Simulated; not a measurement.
# BiCsO6Li6, a composed functional: a self-consistent calculation at fixed positions

Program: an electronic-structure code (development build), plane waves with its own PAW datasets. The cell is a known structure type with other elements put in, at an estimated volume. It was generated, and needn't be a real material.

## Input

Lengths are in Å, energies in eV and positions fractional. Keys for the starting density, mixing and convergence are left out.

```yaml
crystal:
  lattice:
    - [4.334552, 2.502555, 2.50445]
    - [-4.334552, 2.502555, 2.50445]
    - [0.0, -5.00511, 2.50445]
  atoms:
    - { symbol: Bi, position: [0.0, 0.0, 0.0] }
    - { symbol: Cs, position: [0.5, 0.5, 0.5] }
    - { symbol: O, position: [0.2781, 0.9103, 0.2781] }
    - { symbol: O, position: [0.2781, 0.2781, 0.9103] }
    - { symbol: O, position: [0.9103, 0.2781, 0.2781] }
    - { symbol: O, position: [0.7219, 0.0897, 0.7219] }
    - { symbol: O, position: [0.0897, 0.7219, 0.7219] }
    - { symbol: O, position: [0.7219, 0.7219, 0.0897] }
    - { symbol: Li, position: [0.6549, 0.3451, 0.0] }
    - { symbol: Li, position: [0.0, 0.6549, 0.3451] }
    - { symbol: Li, position: [0.3451, 0.0, 0.6549] }
    - { symbol: Li, position: [0.3451, 0.6549, 0.0] }
    - { symbol: Li, position: [0.0, 0.3451, 0.6549] }
    - { symbol: Li, position: [0.6549, 0.0, 0.3451] }
kpoints:
  mp_grid: { grid: [4, 4, 4], shift: [0.5, 0.5, 0.5] }
magnetization:
  spin_polarized: false
scf:
  occupations: { method: fermi_dirac }
  lower_state_search: "off"
hamiltonian:
  pseudopotentials: { kind: paw }
  xc: { exchange: r2scan, correlation: pbe }
basis:
  ecutwfc: 500
```

## Result

- Free energy: -22747.1681 eV per cell, -1624.7977 eV per atom (its zero depends on the PAW datasets)
- Energy extrapolated to zero smearing: -22747.1681 eV per cell
- Valence electrons: 78
- k-points at the start of the run: 10
- Spin: not polarised

Electrons near each atom are the smooth valence density's integral over a sphere (radii in Å: Bi 1.40, Cs 1.40, O 0.95, Li 1.40). The spheres may overlap, only waves up to 11 Å⁻¹ are summed, and the values aren't ionic charges.

| Atom | Electrons |
|---|---|
| Bi 1 | 12.84 |
| Cs 2 | 6.76 |
| O 3 | 5.70 |
| O 4 | 5.70 |
| O 5 | 5.70 |
| O 6 | 5.70 |
| O 7 | 5.70 |
| O 8 | 5.70 |
| Li 9 | 3.46 |
| Li 10 | 3.46 |
| Li 11 | 3.46 |
| Li 12 | 3.46 |
| Li 13 | 3.46 |
| Li 14 | 3.46 |

Long-wave Fourier components of the smooth valence density, as its integral over the cell times exp(-iG·r), in electrons:

| h k l | d, Å | Re | Im |
|---|---|---|---|
| 0 0 1 | 5.311 | 10.5 | 0.00 |
| 0 1 0 | 5.311 | 10.5 | 0.00 |
| 1 0 0 | 5.311 | 10.5 | 0.00 |
| 0 1 -1 | 4.335 | 5.04 | 0.00 |
| 1 0 -1 | 4.335 | 5.04 | 0.00 |
| 1 -1 0 | 4.335 | 5.04 | 0.00 |
| 0 1 1 | 3.360 | 9.95 | 0.00 |
| 1 0 1 | 3.360 | 9.95 | 0.00 |
| 1 1 0 | 3.360 | 9.95 | 0.00 |
| 1 1 -1 | 3.358 | 16.7 | 0.00 |
| 1 -1 1 | 3.358 | 16.7 | 0.00 |
| 1 -1 -1 | 3.358 | 16.7 | 0.00 |
| 0 0 2 | 2.655 | -2.23 | 0.00 |
| 0 2 0 | 2.655 | -2.23 | 0.00 |

This state isn't known to be the ground state.
